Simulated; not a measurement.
# SLi2, PBE: a self-consistent calculation at fixed positions

Program: an electronic-structure code (development build), plane waves with its own PAW datasets. The cell matches entry 1537944 of the Crystallography Open Database, at 0.991 times its volume per atom.

## Input

Lengths are in Å, energies in eV and positions fractional. Keys for the starting density, mixing and convergence are left out.

```yaml
crystal:
  lattice:
    - [0.0, 2.835526, 2.835526]
    - [2.835526, 0.0, 2.835526]
    - [2.835526, 2.835526, 0.0]
  atoms:
    - { symbol: S, position: [0.0, 0.0, 0.0] }
    - { symbol: Li, position: [0.25, 0.25, 0.25] }
    - { symbol: Li, position: [0.75, 0.75, 0.75] }
kpoints:
  mp_grid: { grid: [6, 6, 6], shift: [0.0, 0.0, 0.0] }
magnetization:
  spin_polarized: false
scf:
  occupations: { method: fermi_dirac }
  lower_state_search: "off"
hamiltonian:
  pseudopotentials: { kind: paw }
  xc: pbe
basis:
  ecutwfc: 420
```

## Result

- Free energy: -1315.5042 eV per cell, -438.5014 eV per atom (its zero depends on the PAW datasets)
- Energy extrapolated to zero smearing: -1315.5042 eV per cell
- Valence electrons: 12
- k-points at the start of the run: 16
- Spin: not polarised

Electrons near each atom are the smooth valence density's integral over a sphere (radii in Å: S 1.32, Li 1.40). The spheres may overlap, only waves up to 11 Å⁻¹ are summed, and the values aren't ionic charges.

| Atom | Electrons |
|---|---|
| S 1 | 5.43 |
| Li 2 | 2.91 |
| Li 3 | 2.91 |

Long-wave Fourier components of the smooth valence density, as its integral over the cell times exp(-iG·r), in electrons:

| h k l | d, Å | Re | Im |
|---|---|---|---|
| 0 0 1 | 3.274 | 3.13 | 0.00 |
| 0 1 0 | 3.274 | 3.13 | 0.00 |
| 1 0 0 | 3.274 | 3.13 | 0.00 |
| 1 1 1 | 3.274 | 3.13 | 0.00 |
| 0 1 1 | 2.836 | -1.19 | 0.00 |
| 1 0 1 | 2.836 | -1.19 | 0.00 |
| 1 1 0 | 2.836 | -1.19 | 0.00 |
| 0 1 -1 | 2.005 | 3.76 | 0.00 |
| 1 0 -1 | 2.005 | 3.76 | 0.00 |
| 1 1 2 | 2.005 | 3.76 | 0.00 |
| 1 2 1 | 2.005 | 3.76 | 0.00 |
| 1 -1 0 | 2.005 | 3.76 | 0.00 |
| 2 1 1 | 2.005 | 3.76 | 0.00 |
| 0 1 2 | 1.710 | 0.21 | 0.00 |

This state isn't known to be the ground state.
